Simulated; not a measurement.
# Ta2Na2Te2, PBE: a self-consistent calculation at fixed positions

Program: an electronic-structure code (development build), plane waves with its own PAW datasets. The cell is a known structure type with other elements put in, then strained and with its atoms displaced. It was generated, and needn't be a real material.

## Input

Lengths are in Å, energies in eV and positions fractional. Keys for the starting density, mixing and convergence are left out.

```yaml
crystal:
  lattice:
    - [4.360327, 0.018516, 0.098859]
    - [0.018516, 4.574846, 0.02107]
    - [0.160476, 0.034203, 7.255058]
  atoms:
    - { symbol: Ta, position: [0.739648, 0.237186, 0.490297] }
    - { symbol: Ta, position: [0.27342, 0.7479, 0.503924] }
    - { symbol: Na, position: [0.221623, 0.251037, 0.166488] }
    - { symbol: Na, position: [0.758144, 0.759577, 0.840565] }
    - { symbol: Te, position: [0.245811, 0.265715, 0.706313] }
    - { symbol: Te, position: [0.761234, 0.764883, 0.287352] }
kpoints:
  mp_grid: { grid: [4, 4, 3], shift: [0.5, 0.5, 0.5] }
magnetization:
  spin_polarized: false
scf:
  occupations: { method: gaussian, width: 0.0237 }
  lower_state_search: "off"
hamiltonian:
  pseudopotentials: { kind: paw }
  xc: pbe
basis:
  ecutwfc: 420
```

## Result

- Free energy: -36796.5008 eV per cell, -6132.7501 eV per atom (its zero depends on the PAW datasets)
- Energy extrapolated to zero smearing: -36796.5008 eV per cell
- Valence electrons: 76
- k-points at the start of the run: 24
- Spin: not polarised

Electrons near each atom are the smooth valence density's integral over a sphere (radii in Å: Ta 1.40, Na 1.40, Te 1.40). The spheres may overlap, only waves up to 11 Å⁻¹ are summed, and the values aren't ionic charges.

| Atom | Electrons |
|---|---|
| Ta 1 | 11.37 |
| Ta 2 | 11.37 |
| Na 3 | 8.33 |
| Na 4 | 8.30 |
| Te 5 | 14.43 |
| Te 6 | 14.44 |

Long-wave Fourier components of the smooth valence density, as its integral over the cell times exp(-iG·r), in electrons:

| h k l | d, Å | Re | Im |
|---|---|---|---|
| 0 0 1 | 7.249 | -21.5 | -0.75 |
| 0 1 0 | 4.575 | 1.00 | 0.02 |
| 1 0 0 | 4.357 | 0.92 | 0.16 |
| 0 1 1 | 3.885 | 8.38 | -1.08 |
| 0 1 -1 | 3.853 | -8.92 | 2.40 |
| 1 0 1 | 3.810 | 12.6 | -0.58 |
| 1 0 -1 | 3.663 | -7.33 | 1.95 |
| 0 0 2 | 3.625 | -9.74 | 0.11 |
| 1 1 0 | 3.168 | -19.1 | 2.03 |
| 1 -1 0 | 3.143 | 19.1 | 4.01 |
| 1 1 1 | 2.945 | -15.7 | -0.92 |
| 1 -1 1 | 2.911 | 14.9 | -0.83 |
| 1 1 -1 | 2.862 | -13.9 | -0.63 |
| 1 -1 -1 | 2.856 | 14.5 | -0.84 |

This state isn't known to be the ground state.
